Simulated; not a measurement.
# Ca8O8, PBE +U: a self-consistent calculation at fixed positions

Program: an electronic-structure code (development build), plane waves with its own PAW datasets. The cell is a crystal's, with a point defect. It was generated, and needn't be a real material.

## Input

Lengths are in Å, energies in eV and positions fractional. Keys for the starting density, mixing and convergence are left out.

```yaml
crystal:
  lattice:
    - [0.0, 4.84127178, 4.84127178]
    - [4.84127178, 0.0, 4.84127178]
    - [4.84127178, 4.84127178, 0.0]
  atoms:
    - { symbol: Ca, position: [0.0, 0.0, 0.0] }
    - { symbol: Ca, position: [0.00887471, 0.00887471, 0.49112529] }
    - { symbol: Ca, position: [0.00887471, 0.49112529, 0.00887471] }
    - { symbol: Ca, position: [0.00887471, 0.49112529, 0.49112529] }
    - { symbol: Ca, position: [0.49112529, 0.00887471, 0.00887471] }
    - { symbol: Ca, position: [0.49112529, 0.00887471, 0.49112529] }
    - { symbol: Ca, position: [0.49112529, 0.49112529, 0.00887471] }
    - { symbol: Ca, position: [0.5, 0.5, 0.5] }
    - { symbol: O, position: [0.25, 0.25, 0.25] }
    - { symbol: O, position: [0.25, 0.25, 0.75] }
    - { symbol: O, position: [0.25, 0.75, 0.25] }
    - { symbol: O, position: [0.25, 0.75, 0.75] }
    - { symbol: O, position: [0.75, 0.25, 0.25] }
    - { symbol: O, position: [0.75, 0.25, 0.75] }
    - { symbol: O, position: [0.75, 0.75, 0.25] }
    - { symbol: O, position: [0.75, 0.75, 0.75], spin: 1.0 }
kpoints:
  mp_grid: { grid: [3, 3, 3], shift: [0.0, 0.0, 0.0] }
magnetization:
  spin_polarized: true
scf:
  occupations: { method: fermi_dirac, width: 0.051 }
hamiltonian:
  pseudopotentials: { kind: paw }
  xc: pbe
  hubbard:
    projectors: all-electron-ortho-atomic
    sites: [{ species: O, l: p, u_eff: 7.34 }]
basis:
  ecutwfc: 420
total_charge: 1
```

## Result

- Free energy: -19095.3334 eV per cell, -1193.4583 eV per atom (its zero depends on the PAW datasets)
- Energy extrapolated to zero smearing: -19095.3334 eV per cell
- Valence electrons: 127
- k-points at the start of the run: 14 (the crystal's symmetry wasn't imposed)
- Spin: collinear
- Total spin moment of the cell: about 1.0 μB

Electrons near each atom are the smooth valence density's integral over a sphere (radii in Å: Ca 1.40, O 0.95). The spheres may overlap, only waves up to 11 Å⁻¹ are summed, and the values aren't ionic charges. The spin moments are the program's own, from other spheres that don't overlap.

| Atom | Electrons | Spin moment, μB |
|---|---|---|
| Ca 1 | 8.55 | 0.00 |
| Ca 2 | 8.55 | 0.00 |
| Ca 3 | 8.55 | 0.00 |
| Ca 4 | 8.55 | 0.00 |
| Ca 5 | 8.55 | 0.00 |
| Ca 6 | 8.55 | 0.00 |
| Ca 7 | 8.55 | 0.00 |
| Ca 8 | 8.55 | 0.00 |
| O 9 | 5.80 | 0.01 |
| O 10 | 5.74 | 0.00 |
| O 11 | 5.74 | 0.01 |
| O 12 | 5.74 | 0.00 |
| O 13 | 5.74 | 0.00 |
| O 14 | 5.74 | 0.00 |
| O 15 | 5.74 | 0.00 |
| O 16 | 5.47 | 0.88 |

Long-wave Fourier components of the smooth valence density, as its integral over the cell times exp(-iG·r), in electrons:

| h k l | d, Å | Re | Im |
|---|---|---|---|
| 0 0 1 | 5.590 | 0.00 | -2.95 |
| 0 1 0 | 5.590 | 0.00 | -3.01 |
| 1 0 0 | 5.590 | 0.00 | -2.95 |
| 1 1 1 | 5.590 | 0.00 | 3.01 |
| 0 1 1 | 4.841 | 0.34 | 0.00 |
| 1 0 1 | 4.841 | 0.42 | 0.00 |
| 1 1 0 | 4.841 | 0.34 | 0.00 |
| 0 1 -1 | 3.423 | -0.17 | 0.00 |
| 1 0 -1 | 3.423 | 0.02 | 0.00 |
| 1 1 2 | 3.423 | -0.17 | 0.00 |
| 1 2 1 | 3.423 | -0.24 | 0.00 |
| 1 -1 0 | 3.423 | -0.17 | 0.00 |
| 2 1 1 | 3.423 | -0.17 | 0.00 |
| 0 1 2 | 2.919 | 0.00 | -0.47 |

This state isn't known to be the ground state.
